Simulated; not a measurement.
# V2Mn2O8, PBE +U: a self-consistent calculation at fixed positions

Program: an electronic-structure code (development build), plane waves with its own PAW datasets. The cell is a known structure type with other elements put in, at an estimated volume. It was generated, and needn't be a real material.

## Input

Lengths are in Å, energies in eV and positions fractional. Keys for the starting density, mixing and convergence are left out.

```yaml
crystal:
  lattice:
    - [4.60682473, 0.0, 0.0]
    - [0.0, 5.61739204, 0.0]
    - [-0.051955, 0.0, 4.83999935]
  atoms:
    - { symbol: V, position: [0.0, 0.18258, 0.25], spin: 0.0 }
    - { symbol: V, position: [0.0, 0.81742, 0.75], spin: 0.0 }
    - { symbol: Mn, position: [0.5, 0.684, 0.25], spin: -5.0 }
    - { symbol: Mn, position: [0.5, 0.316, 0.75], spin: -5.0 }
    - { symbol: O, position: [0.2169, 0.1051, 0.9363], spin: 0.6 }
    - { symbol: O, position: [0.7831, 0.1051, 0.5637], spin: 0.6 }
    - { symbol: O, position: [0.7831, 0.8949, 0.0637], spin: 0.6 }
    - { symbol: O, position: [0.2169, 0.8949, 0.4363], spin: 0.6 }
    - { symbol: O, position: [0.2565, 0.3777, 0.3996], spin: 0.6 }
    - { symbol: O, position: [0.7435, 0.3777, 0.1004], spin: 0.6 }
    - { symbol: O, position: [0.7435, 0.6223, 0.6004], spin: 0.6 }
    - { symbol: O, position: [0.2565, 0.6223, 0.8996], spin: 0.6 }
kpoints:
  mp_grid: { grid: [4, 3, 4], shift: [0.5, 0.0, 0.5] }
magnetization:
  spin_polarized: true
scf:
  occupations: { method: gaussian, width: 0.0106 }
  lower_state_search: "off"
hamiltonian:
  pseudopotentials: { kind: paw }
  xc: pbe
  hubbard:
    projectors: all-electron-ortho-atomic
    sites:
      - { species: Mn, l: d, u_eff: 4.85 }
      - { species: V, l: d, u_eff: 3.01 }
basis:
  ecutwfc: 420
```

## Result

- Free energy: -18155.1655 eV per cell, -1512.9305 eV per atom (its zero depends on the PAW datasets)
- Valence electrons: 104
- Spin: collinear
- Total spin moment of the cell: about -8.0 μB

Electrons near each atom are the smooth valence density's integral over a sphere (radii in Å: V 1.40, Mn 1.40, O 0.95). The spheres may overlap, only waves up to 11 Å⁻¹ are summed, and the values aren't ionic charges. The spin moments are the program's own, from other spheres that don't overlap.

| Atom | Electrons | Spin moment, μB |
|---|---|---|
| V 1 | 13.80 | -0.31 |
| V 2 | 13.80 | -0.31 |
| Mn 3 | 14.48 | -3.69 |
| Mn 4 | 14.48 | -3.69 |
| O 5 | 5.69 | 0.17 |
| O 6 | 5.69 | 0.17 |
| O 7 | 5.69 | 0.17 |
| O 8 | 5.69 | 0.17 |
| O 9 | 5.70 | 0.16 |
| O 10 | 5.70 | 0.16 |
| O 11 | 5.70 | 0.16 |
| O 12 | 5.70 | 0.16 |

Long-wave Fourier components of the smooth valence density, as the integral over the cell of the density times exp(-iG·r), in electrons:

| h k l | d, Å | Re | Im |
|---|---|---|---|
| 0 1 0 | 5.617 | 0.12 | 0.00 |
| 1 0 0 | 4.607 | -0.65 | 0.00 |
| 0 1 1 | 3.667 | 0.56 | 0.00 |
| 0 1 -1 | 3.667 | -0.56 | 0.00 |
| 1 1 0 | 3.562 | 20.1 | 0.00 |
| 1 -1 0 | 3.562 | 20.1 | 0.00 |
| 1 1 -1 | 2.880 | 31.5 | 0.00 |
| 1 -1 -1 | 2.880 | -31.5 | 0.00 |
| 1 1 1 | 2.857 | -31.1 | 0.00 |
| 1 -1 1 | 2.857 | 31.1 | 0.00 |
| 0 2 0 | 2.809 | -18.8 | 0.00 |
| 0 2 1 | 2.429 | -8.81 | 0.00 |
| 0 2 -1 | 2.429 | 8.81 | 0.00 |
| 0 0 2 | 2.420 | -16.3 | 0.00 |

This state isn't known to be the ground state.
